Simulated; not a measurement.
# RbF3V, a composed functional: a self-consistent calculation at fixed positions

Program: an electronic-structure code (development build), plane waves with its own PAW datasets. The cell is a known structure type with other elements put in, at an estimated volume. It was generated, and needn't be a real material.

## Input

Lengths are in Å, energies in eV and positions fractional. Keys for the starting density, mixing and convergence are left out.

```yaml
crystal:
  lattice:
    - [4.28793871, 0.0, 0.0]
    - [0.0, 4.28793871, 0.0]
    - [0.0, 0.0, 4.28793871]
  atoms:
    - { symbol: Rb, position: [0.0, 0.0, 0.0] }
    - { symbol: F, position: [0.0, 0.5, 0.5] }
    - { symbol: F, position: [0.5, 0.0, 0.5] }
    - { symbol: F, position: [0.5, 0.5, 0.0] }
    - { symbol: V, position: [0.5, 0.5, 0.5], spin: 2.0 }
kpoints:
  mp_grid: { grid: [3, 3, 3], shift: [0, 0, 0] }
magnetization:
  spin_polarized: true
scf:
  occupations: { method: methfessel_paxton, width: 0.1877 }
hamiltonian:
  pseudopotentials: { kind: paw }
  xc: { exchange: pbe, correlation: pbe, exx: { coeff: 0.253 } }
basis:
  ecutwfc: 420
```

## Result

The hybrid ran on the mesh above. Its free energy and density were then corrected to a 4×4×4 mesh, by adding the change that a PBE run showed between the two meshes.

- Free energy: -8612.4780 eV per cell, -1722.4956 eV per atom (its zero depends on the PAW datasets)
- Valence electrons: 43
- k-points at the start of the run: 4
- Spin: collinear
- Total spin moment of the cell: about 3.0 μB

Electrons near each atom are the smooth valence density's integral over a sphere (radii in Å: Rb 1.40, F 0.96, V 1.40). The spheres may overlap, only waves up to 11 Å⁻¹ are summed, and the values aren't ionic charges. The spin moments are the program's own, from other spheres that don't overlap.

| Atom | Electrons | Spin moment, μB |
|---|---|---|
| Rb 1 | 7.46 | 0.00 |
| F 2 | 6.75 | 0.02 |
| F 3 | 6.75 | 0.02 |
| F 4 | 6.75 | 0.02 |
| V 5 | 11.97 | 2.34 |

Long-wave Fourier components of the smooth valence density, as its integral over the cell times exp(-iG·r), in electrons:

| h k l | d, Å | Re | Im |
|---|---|---|---|
| 0 0 1 | 4.288 | -10.5 | 0.00 |
| 0 1 0 | 4.288 | -10.5 | 0.00 |
| 1 0 0 | 4.288 | -10.5 | 0.00 |
| 0 1 1 | 3.032 | 7.06 | 0.00 |
| 0 1 -1 | 3.032 | 7.06 | 0.00 |
| 1 0 1 | 3.032 | 7.06 | 0.00 |
| 1 0 -1 | 3.032 | 7.06 | 0.00 |
| 1 1 0 | 3.032 | 7.06 | 0.00 |
| 1 -1 0 | 3.032 | 7.06 | 0.00 |
| 1 1 1 | 2.476 | 10.5 | 0.00 |
| 1 1 -1 | 2.476 | 10.5 | 0.00 |
| 1 -1 1 | 2.476 | 10.5 | 0.00 |
| 1 -1 -1 | 2.476 | 10.5 | 0.00 |
| 0 0 2 | 2.144 | 21.5 | 0.00 |

This state isn't known to be the ground state.
